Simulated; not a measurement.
# Pd2LaAl3, PBE with spin-orbit coupling: a self-consistent calculation at fixed positions

Program: an electronic-structure code (development build), plane waves with its own PAW datasets. The cell is strained, with displaced atoms. It was generated, and needn't be a real material.

## Input

Lengths are in Å, energies in eV and positions fractional. Keys for the starting density, mixing and convergence are left out.

```yaml
crystal:
  lattice:
    - [5.6037, -0.078194, 0.109359]
    - [-2.869568, 4.932567, -0.028703]
    - [0.083916, 0.023017, 4.266806]
  atoms:
    - { symbol: Pd, position: [0.359181, 0.674562, 0.030507], spin: 1, spin_axis: [0.01966, 0.00539, 0.99979] }
    - { symbol: Pd, position: [0.66378, 0.346088, 0.994693], spin: 1, spin_axis: [0.01966, 0.00539, 0.99979] }
    - { symbol: La, position: [0.980959, 0.004772, 0.977784] }
    - { symbol: Al, position: [0.491648, 0.987561, 0.532632] }
    - { symbol: Al, position: [0.501104, 0.502941, 0.44744] }
    - { symbol: Al, position: [0.970143, 0.46854, 0.455359] }
kpoints:
  mp_grid: { grid: [4, 4, 4], shift: [0.0, 0.5, 0.5] }
magnetization:
  noncollinear: true
  spin_orbit: true
scf:
  occupations: { method: fermi_dirac }
hamiltonian:
  pseudopotentials: { kind: paw_fr }
  xc: pbe
basis:
  ecutwfc: 420
```

## Result

- Free energy: -21822.2413 eV per cell, -3637.0402 eV per atom (its zero depends on the PAW datasets)
- Energy extrapolated to zero smearing: -21822.1992 eV per cell
- Valence electrons: 56
- k-points at the start of the run: 64
- Spin: spinor wavefunctions, with every site's spin moment under 0.01 μB

Electrons near each atom are the smooth valence density's integral over a sphere (radii in Å: Pd 1.40, La 1.40, Al 1.40). The spheres may overlap, only waves up to 11 Å⁻¹ are summed, and the values aren't ionic charges.

| Atom | Electrons |
|---|---|
| Pd 1 | 17.44 |
| Pd 2 | 17.43 |
| La 3 | 8.19 |
| Al 4 | 2.15 |
| Al 5 | 2.29 |
| Al 6 | 2.20 |

Long-wave Fourier components of the smooth valence density, as the integral over the cell of the density times exp(-iG·r), in electrons:

| h k l | d, Å | Re | Im |
|---|---|---|---|
| 1 -1 0 | 4.919 | -6.83 | 1.26 |
| 0 1 0 | 4.892 | -9.94 | 0.62 |
| 1 0 0 | 4.801 | -11.9 | 2.36 |
| 0 0 1 | 4.264 | 31.0 | -1.96 |
| 1 -1 1 | 3.269 | -2.36 | 1.73 |
| 1 0 1 | 3.253 | -11.2 | 3.47 |
| 0 1 1 | 3.233 | -5.07 | 2.62 |
| 0 1 -1 | 3.196 | -9.88 | -1.44 |
| 1 -1 -1 | 3.177 | -7.32 | -0.72 |
| 1 0 -1 | 3.128 | -6.78 | -0.19 |
| 1 -2 0 | 2.853 | 25.2 | 1.88 |
| 2 -1 0 | 2.799 | 24.4 | -0.88 |
| 1 1 0 | 2.784 | 24.7 | -2.89 |
| 2 -2 0 | 2.460 | -10.2 | 0.96 |

This state isn't known to be the ground state.
